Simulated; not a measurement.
# Nb8P8, a composed functional: a self-consistent calculation at fixed positions

Program: an electronic-structure code (development build), plane waves with its own PAW datasets. The cell is strained, with displaced atoms. It was generated, and needn't be a real material.

## Input

Lengths are in Å, energies in eV and positions fractional. Keys for the starting density, mixing and convergence are left out.

```yaml
crystal:
  lattice:
    - [0.137584, 6.773824, -0.014557]
    - [6.860382, 0.137584, 0.125539]
    - [1.642075, 1.740308, -5.700325]
  atoms:
    - { symbol: Nb, position: [0.026373, 0.98629, 0.0145] }
    - { symbol: Nb, position: [0.02034, 0.496354, 0.003009] }
    - { symbol: Nb, position: [0.491774, 0.969917, 0.02136] }
    - { symbol: Nb, position: [0.493312, 0.504988, 0.004955] }
    - { symbol: Nb, position: [0.378693, 0.125321, 0.495421] }
    - { symbol: Nb, position: [0.358312, 0.619484, 0.508297] }
    - { symbol: Nb, position: [0.865885, 0.13856, 0.479389] }
    - { symbol: Nb, position: [0.896748, 0.623014, 0.497884] }
    - { symbol: P, position: [0.256188, 0.25631, 0.000512] }
    - { symbol: P, position: [0.252906, 0.743925, 0.967243] }
    - { symbol: P, position: [0.748255, 0.249534, 0.991872] }
    - { symbol: P, position: [0.754541, 0.755974, 0.001464] }
    - { symbol: P, position: [0.133671, 0.381947, 0.515282] }
    - { symbol: P, position: [0.13849, 0.896378, 0.490923] }
    - { symbol: P, position: [0.633723, 0.384976, 0.508747] }
    - { symbol: P, position: [0.62509, 0.853736, 0.505386] }
kpoints:
  mp_grid: { grid: [3, 3, 3], shift: [0.5, 0.5, 0.0] }
magnetization:
  spin_polarized: false
scf:
  occupations: { method: fermi_dirac }
  lower_state_search: "off"
hamiltonian:
  pseudopotentials: { kind: paw }
  xc: { exchange: r2scan, correlation: pbe }
basis:
  ecutwfc: 500
```

## Result

- Free energy: -42582.4869 eV per cell, -2661.4054 eV per atom (its zero depends on the PAW datasets)
- Energy extrapolated to zero smearing: -42582.3226 eV per cell
- Valence electrons: 144
- k-points at the start of the run: 14
- Spin: not polarised

Electrons near each atom are the smooth valence density's integral over a sphere (radii in Å: Nb 1.40, P 1.39). The spheres may overlap, only waves up to 11 Å⁻¹ are summed, and the values aren't ionic charges.

| Atom | Electrons |
|---|---|
| Nb 1 | 11.54 |
| Nb 2 | 11.64 |
| Nb 3 | 11.53 |
| Nb 4 | 11.57 |
| Nb 5 | 11.52 |
| Nb 6 | 11.67 |
| Nb 7 | 11.45 |
| Nb 8 | 11.58 |
| P 9 | 5.15 |
| P 10 | 5.45 |
| P 11 | 4.77 |
| P 12 | 5.01 |
| P 13 | 5.24 |
| P 14 | 5.09 |
| P 15 | 5.06 |
| P 16 | 4.93 |

Long-wave Fourier components of the smooth valence density, as its integral over the cell times exp(-iG·r), in electrons:

| h k l | d, Å | Re | Im |
|---|---|---|---|
| 0 1 0 | 6.633 | -1.87 | 2.42 |
| 1 0 0 | 6.482 | 0.61 | -5.88 |
| 0 0 1 | 5.725 | -0.04 | -2.85 |
| 1 0 1 | 5.079 | 0.30 | -3.09 |
| 0 1 1 | 5.008 | -0.37 | -0.14 |
| 1 -1 0 | 4.721 | -3.23 | 1.26 |
| 1 1 0 | 4.555 | 0.23 | -0.03 |
| 1 1 1 | 4.481 | -0.07 | -2.29 |
| 0 1 -1 | 3.875 | 1.81 | 5.98 |
| 1 0 -1 | 3.784 | -2.13 | -1.53 |
| 1 -1 1 | 3.696 | 2.61 | 0.98 |
| 1 -1 -1 | 3.591 | 2.64 | 1.43 |
| 0 2 0 | 3.317 | 20.6 | -17.2 |
| 2 0 1 | 3.251 | 22.3 | -25.8 |

This state isn't known to be the ground state.
